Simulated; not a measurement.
# Cr2Hg2Ge2Se8, r2SCAN: a self-consistent calculation at fixed positions

Program: an electronic-structure code (development build), plane waves with its own PAW datasets. The cell is a known structure type with other elements put in, at an estimated volume. It was generated, and needn't be a real material.

## Input

Lengths are in Å, energies in eV and positions fractional. Keys for the starting density, mixing and convergence are left out.

```yaml
crystal:
  lattice:
    - [-10.7798303, 0.0, 0.0]
    - [0.0, -5.2836015, 3.20124067]
    - [0.0, 5.2836015, 3.20124067]
  atoms:
    - { symbol: Cr, position: [0.0, 0.99968, 0.99968] }
    - { symbol: Cr, position: [0.5, 0.99968, 0.99968] }
    - { symbol: Hg, position: [0.75, 0.60214, 0.26426] }
    - { symbol: Hg, position: [0.25, 0.26426, 0.60214] }
    - { symbol: Ge, position: [0.75, 0.26324, 0.69656] }
    - { symbol: Ge, position: [0.25, 0.69656, 0.26324] }
    - { symbol: Se, position: [0.41699, 0.92513, 0.46627] }
    - { symbol: Se, position: [0.58301, 0.46627, 0.92513] }
    - { symbol: Se, position: [0.08301, 0.92513, 0.46627] }
    - { symbol: Se, position: [0.91699, 0.46627, 0.92513] }
    - { symbol: Se, position: [0.75, 0.89248, 0.69392] }
    - { symbol: Se, position: [0.25, 0.69392, 0.89248] }
    - { symbol: Se, position: [0.75, 0.18434, 0.30746] }
    - { symbol: Se, position: [0.25, 0.30746, 0.18434] }
kpoints:
  mp_grid: { grid: [2, 4, 4], shift: [0.5, 0.0, 0.0] }
magnetization:
  spin_polarized: false
scf:
  occupations: { method: fermi_dirac, width: 0.0122 }
  lower_state_search: "off"
hamiltonian:
  pseudopotentials: { kind: paw }
  xc: r2scan
basis:
  ecutwfc: 500
```

## Result

- Free energy: -86845.5378 eV per cell, -6203.2527 eV per atom (its zero depends on the PAW datasets)
- Energy extrapolated to zero smearing: -86845.5378 eV per cell
- Valence electrons: 224
- k-points at the start of the run: 7
- Spin: not polarised

Electrons near each atom are the smooth valence density's integral over a sphere (radii in Å: Cr 1.40, Hg 1.40, Ge 1.40, Se 1.40). The spheres may overlap, only waves up to 11 Å⁻¹ are summed, and the values aren't ionic charges.

| Atom | Electrons |
|---|---|
| Cr 1 | 12.47 |
| Cr 2 | 12.47 |
| Hg 3 | 18.76 |
| Hg 4 | 18.76 |
| Ge 5 | 13.51 |
| Ge 6 | 13.51 |
| Se 7 | 15.10 |
| Se 8 | 15.10 |
| Se 9 | 15.10 |
| Se 10 | 15.10 |
| Se 11 | 15.16 |
| Se 12 | 15.16 |
| Se 13 | 15.14 |
| Se 14 | 15.14 |

Long-wave Fourier components of the smooth valence density, as its integral over the cell times exp(-iG·r), in electrons:

| h k l | d, Å | Re | Im |
|---|---|---|---|
| 0 0 1 | 5.476 | 8.12 | -4.61 |
| 0 1 0 | 5.476 | 8.12 | -4.61 |
| 2 0 0 | 5.390 | -62.0 | 0.00 |
| 0 1 -1 | 5.284 | -41.0 | 0.00 |
| 1 0 1 | 4.882 | -9.53 | 8.57 |
| 1 0 -1 | 4.882 | 9.53 | 8.57 |
| 1 1 0 | 4.882 | 9.53 | -8.57 |
| 1 -1 0 | 4.882 | -9.53 | -8.57 |
| 1 1 -1 | 4.744 | 18.0 | 0.00 |
| 1 -1 1 | 4.744 | -18.0 | 0.00 |
| 2 0 1 | 3.841 | 31.6 | 13.2 |
| 2 0 -1 | 3.841 | 31.6 | -13.2 |
| 2 1 0 | 3.841 | 31.6 | 13.2 |
| 2 -1 0 | 3.841 | 31.6 | -13.2 |

This state isn't known to be the ground state.
